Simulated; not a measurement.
# K3Cl6Ti, PBE: a self-consistent calculation at fixed positions

Program: an electronic-structure code (development build), plane waves with its own PAW datasets. The cell is a known structure type with other elements put in, then strained and with its atoms displaced. It was generated, and needn't be a real material.

## Input

Lengths are in Å, energies in eV and positions fractional. Keys for the starting density, mixing and convergence are left out.

```yaml
crystal:
  lattice:
    - [0.132148, 5.201403, 5.021132]
    - [5.075633, 0.018472, 5.134809]
    - [5.144468, 5.383915, -0.050364]
  atoms:
    - { symbol: K, position: [0.24516, 0.257624, 0.227031] }
    - { symbol: K, position: [0.701994, 0.756386, 0.762196] }
    - { symbol: K, position: [0.502151, 0.520073, 0.465888] }
    - { symbol: Cl, position: [0.206424, 0.800903, 0.773464] }
    - { symbol: Cl, position: [0.724382, 0.227156, 0.816685] }
    - { symbol: Cl, position: [0.774422, 0.22123, 0.226505] }
    - { symbol: Cl, position: [0.203993, 0.784288, 0.226756] }
    - { symbol: Cl, position: [0.743999, 0.799887, 0.230272] }
    - { symbol: Cl, position: [0.19005, 0.286212, 0.782482] }
    - { symbol: Ti, position: [0.033739, 0.00257, 0.006136] }
kpoints:
  mp_grid: { grid: [3, 3, 3], shift: [0.0, 0.5, 0.0] }
magnetization:
  spin_polarized: true
  magnetic_field: 342.99
scf:
  occupations: { method: fermi_dirac, width: 0.1167 }
hamiltonian:
  pseudopotentials: { kind: paw }
  xc: pbe
basis:
  ecutwfc: 420
```

## Result

- Free energy: -13606.4843 eV per cell, -1360.6484 eV per atom (its zero depends on the PAW datasets)
- Energy extrapolated to zero smearing: -13606.3809 eV per cell
- Valence electrons: 81
- k-points at the start of the run: 14
- Spin: collinear
- Total spin moment of the cell: about 1.0 μB

Electrons near each atom are the smooth valence density's integral over a sphere (radii in Å: K 1.40, Cl 1.28, Ti 1.40). The spheres may overlap, only waves up to 11 Å⁻¹ are summed, and the values aren't ionic charges. The spin moments are the program's own, from other spheres that don't overlap.

| Atom | Electrons | Spin moment, μB |
|---|---|---|
| K 1 | 7.78 | 0.00 |
| K 2 | 7.77 | 0.00 |
| K 3 | 7.96 | 0.00 |
| Cl 4 | 6.31 | 0.00 |
| Cl 5 | 6.23 | 0.00 |
| Cl 6 | 6.35 | 0.00 |
| Cl 7 | 6.40 | 0.01 |
| Cl 8 | 6.27 | 0.00 |
| Cl 9 | 6.29 | 0.00 |
| Ti 10 | 11.51 | 0.65 |

Long-wave Fourier components of the smooth valence density, as its integral over the cell times exp(-iG·r), in electrons:

| h k l | d, Å | Re | Im |
|---|---|---|---|
| 0 0 1 | 6.047 | 11.6 | -2.39 |
| 1 1 1 | 5.974 | 7.57 | -2.95 |
| 0 1 0 | 5.944 | 8.30 | 0.25 |
| 1 0 0 | 5.772 | 5.66 | -1.42 |
| 1 0 1 | 5.278 | 14.6 | -2.20 |
| 1 1 0 | 5.101 | 13.9 | -2.17 |
| 0 1 1 | 5.041 | 14.1 | -4.39 |
| 0 1 -1 | 3.728 | 17.9 | -2.12 |
| 1 1 2 | 3.719 | 17.4 | 0.92 |
| 2 1 1 | 3.611 | 15.9 | -2.68 |
| 1 2 1 | 3.610 | 17.9 | 2.71 |
| 1 -1 0 | 3.576 | 16.7 | 2.19 |
| 1 0 -1 | 3.562 | 16.5 | -0.77 |
| 1 0 2 | 3.220 | -1.27 | -4.28 |

This state isn't known to be the ground state.
